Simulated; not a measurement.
# BeK3N8, r2SCAN: a self-consistent calculation at fixed positions

Program: an electronic-structure code (development build), plane waves with its own PAW datasets. The cell is a known structure type with other elements put in, at an estimated volume. It was generated, and needn't be a real material.

## Input

Lengths are in Å, energies in eV and positions fractional. Keys for the starting density, mixing and convergence are left out.

```yaml
crystal:
  lattice:
    - [-3.356096, 3.356096, 3.797092]
    - [3.356096, -3.356096, 3.797092]
    - [3.356096, 3.356096, -3.797092]
  atoms:
    - { symbol: Be, position: [0.0, 0.0, 0.0] }
    - { symbol: K, position: [0.5, 0.5, 0.0] }
    - { symbol: K, position: [0.75, 0.25, 0.5] }
    - { symbol: K, position: [0.25, 0.75, 0.5] }
    - { symbol: "N", position: [0.31733, 0.31733, 0.26966] }
    - { symbol: "N", position: [0.68267, 0.95233, 0.0] }
    - { symbol: "N", position: [0.04767, 0.04767, 0.73034] }
    - { symbol: "N", position: [0.95233, 0.68267, 0.0] }
    - { symbol: "N", position: [0.21971, 0.21971, 0.41322] }
    - { symbol: "N", position: [0.78029, 0.19351, 0.0] }
    - { symbol: "N", position: [0.80649, 0.80649, 0.58678] }
    - { symbol: "N", position: [0.19351, 0.78029, 0.0] }
kpoints:
  mp_grid: { grid: [4, 4, 4], shift: [0.0, 0.0, 0.0] }
magnetization:
  spin_polarized: false
scf:
  occupations: { method: gaussian, width: 0.0201 }
  lower_state_search: "off"
hamiltonian:
  pseudopotentials: { kind: paw }
  xc: r2scan
basis:
  ecutwfc: 500
```

## Result

- Free energy: -7791.4115 eV per cell, -649.2843 eV per atom (its zero depends on the PAW datasets)
- Energy extrapolated to zero smearing: -7791.4110 eV per cell
- Valence electrons: 69
- k-points at the start of the run: 13
- Spin: not polarised

Electrons near each atom are the smooth valence density's integral over a sphere (radii in Å: Be 1.31, K 1.40, N 1.02). The spheres may overlap, only waves up to 11 Å⁻¹ are summed, and the values aren't ionic charges.

| Atom | Electrons |
|---|---|
| Be 1 | 3.03 |
| K 2 | 7.90 |
| K 3 | 7.90 |
| K 4 | 7.90 |
| N 5 | 4.78 |
| N 6 | 4.78 |
| N 7 | 4.78 |
| N 8 | 4.78 |
| N 9 | 4.77 |
| N 10 | 4.77 |
| N 11 | 4.77 |
| N 12 | 4.77 |

Long-wave Fourier components of the smooth valence density, as its integral over the cell times exp(-iG·r), in electrons:

| h k l | d, Å | Re | Im |
|---|---|---|---|
| 0 1 0 | 5.029 | 3.46 | 0.00 |
| 0 1 -1 | 5.029 | 3.46 | 0.00 |
| 1 0 0 | 5.029 | 3.46 | 0.00 |
| 1 0 -1 | 5.029 | 3.46 | 0.00 |
| 1 -1 0 | 4.746 | 2.99 | 0.00 |
| 0 0 1 | 4.746 | 2.99 | 0.00 |
| 1 1 -1 | 3.797 | -0.39 | 0.00 |
| 1 -1 -1 | 3.356 | 3.23 | 0.00 |
| 1 -1 1 | 3.356 | 3.23 | 0.00 |
| 0 2 -1 | 2.965 | 12.5 | -7.12 |
| 1 1 0 | 2.965 | 12.5 | 7.12 |
| 1 1 -2 | 2.965 | 12.5 | 7.12 |
| 2 0 -1 | 2.965 | 12.5 | -7.12 |
| 0 1 1 | 2.792 | -7.53 | 8.77 |

This state isn't known to be the ground state.
